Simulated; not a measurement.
# Cs, a composed functional: a self-consistent calculation at fixed positions

Program: an electronic-structure code (development build), plane waves with its own PAW datasets. The cell is a known structure type with other elements put in, then strained and with its atoms displaced. It was generated, and needn't be a real material.

## Input

Lengths are in Å, energies in eV and positions fractional. Keys for the starting density, mixing and convergence are left out.

```yaml
crystal:
  lattice:
    - [-2.292572, 2.298005, 2.27816]
    - [2.257537, -2.314774, 2.259894]
    - [2.270701, 2.292902, -2.294929]
  atoms:
    - { symbol: Cs, position: [0.939107, 0.985814, 0.991752] }
kpoints:
  mp_grid: { grid: [6, 6, 6], shift: [0.0, 0.0, 0.5] }
magnetization:
  spin_polarized: false
scf:
  occupations: { method: cold, width: 0.0262 }
  lower_state_search: "off"
hamiltonian:
  pseudopotentials: { kind: paw }
  xc: { exchange: r2scan, correlation: pbe }
basis:
  ecutwfc: 500
```

## Result

- Free energy: -5684.5313 eV per cell, -5684.5313 eV per atom (its zero depends on the PAW datasets)
- Energy extrapolated to zero smearing: -5684.5314 eV per cell
- Valence electrons: 9
- k-points at the start of the run: 108
- Spin: not polarised

Electrons near each atom are the smooth valence density's integral over a sphere (radii in Å: Cs 1.40). The spheres may overlap, only waves up to 11 Å⁻¹ are summed, and the values aren't ionic charges.

| Atom | Electrons |
|---|---|
| Cs 1 | 6.72 |

Long-wave Fourier components of the smooth valence density, as its integral over the cell times exp(-iG·r), in electrons:

| h k l | d, Å | Re | Im |
|---|---|---|---|
| 1 -1 0 | 3.239 | 3.26 | 0.98 |
| 0 1 -1 | 3.239 | 3.36 | 0.12 |
| 1 0 -1 | 3.230 | 3.17 | 1.09 |
| 1 0 0 | 3.215 | 3.08 | 1.24 |
| 0 0 1 | 3.208 | 3.34 | 0.17 |
| 0 1 0 | 3.180 | 3.25 | 0.29 |
| 1 -1 1 | 2.295 | 1.28 | 0.46 |
| 1 1 -1 | 2.269 | 1.20 | 0.54 |
| 1 -1 -1 | 2.264 | 1.24 | 0.31 |
| 2 -1 0 | 1.873 | 0.22 | 0.18 |
| 1 -2 1 | 1.872 | 0.27 | 0.07 |
| 0 1 -2 | 1.870 | 0.28 | 0.00 |
| 2 -1 -1 | 1.867 | 0.22 | 0.16 |
| 1 1 -2 | 1.867 | 0.26 | 0.10 |

This state isn't known to be the ground state.
